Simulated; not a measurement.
# OSiH2, r2SCAN: a self-consistent calculation at fixed positions

Program: an electronic-structure code (development build), plane waves with its own PAW datasets. The system is an isolated atom, molecule or cluster in a periodic box.

## Input

Lengths are in Å, energies in eV and positions fractional. Keys for the starting density, mixing and convergence are left out.

```yaml
crystal:
  lattice:
    - [11.889449, 0.0, 0.0]
    - [0.0, 12.210652, 0.0]
    - [0.0, 0.0, 11.086708]
  atoms:
    - { symbol: O, position: [0.411105871, 0.454859283, 0.559127721] }
    - { symbol: Si, position: [0.521295416, 0.495846561, 0.489824669] }
    - { symbol: H, position: [0.588894129, 0.40029168, 0.440872279] }
    - { symbol: H, position: [0.548271344, 0.59970832, 0.468968356] }
kpoints:
  mp_grid: { grid: [1, 1, 1], shift: [0.0, 0.0, 0.0] }
magnetization:
  spin_polarized: false
scf:
  occupations: { method: fermi_dirac }
  lower_state_search: "off"
hamiltonian:
  pseudopotentials: { kind: paw }
  xc: r2scan
basis:
  ecutwfc: 500
```

## Result

- Free energy: -1237.3824 eV per cell, -309.3456 eV per atom (its zero depends on the PAW datasets)
- Energy extrapolated to zero smearing: -1237.3824 eV per cell
- Valence electrons: 12
- k-points at the start of the run: 1
- Spin: not polarised

Electrons near each atom are the smooth valence density's integral over a sphere (radii in Å: O 0.95, Si 1.40, H 0.66). The spheres may overlap, only waves up to 11 Å⁻¹ are summed, and the values aren't ionic charges.

| Atom | Electrons |
|---|---|
| O 1 | 5.66 |
| Si 2 | 4.62 |
| H 3 | 0.70 |
| H 4 | 0.82 |

Long-wave Fourier components of the smooth valence density, as its integral over the cell times exp(-iG·r), in electrons:

| h k l | d, Å | Re | Im |
|---|---|---|---|
| 0 1 0 | 12.211 | -10.9 | -1.90 |
| 1 0 0 | 11.889 | -10.3 | -2.14 |
| 0 0 1 | 11.087 | -10.9 | 1.55 |
| 1 1 0 | 8.518 | 8.61 | 3.65 |
| 1 -1 0 | 8.518 | 10.1 | 0.61 |
| 0 1 1 | 8.208 | 10.5 | 0.15 |
| 0 1 -1 | 8.208 | 9.42 | 3.22 |
| 1 0 1 | 8.108 | 10.9 | 0.66 |
| 1 0 -1 | 8.108 | 7.92 | 3.17 |
| 1 1 1 | 6.755 | -9.67 | -2.41 |
| 1 1 -1 | 6.755 | -6.03 | -4.10 |
| 1 -1 1 | 6.755 | -10.2 | 1.07 |
| 1 -1 -1 | 6.755 | -8.34 | -2.21 |
| 0 2 0 | 6.105 | 8.09 | 3.36 |

This state isn't known to be the ground state.
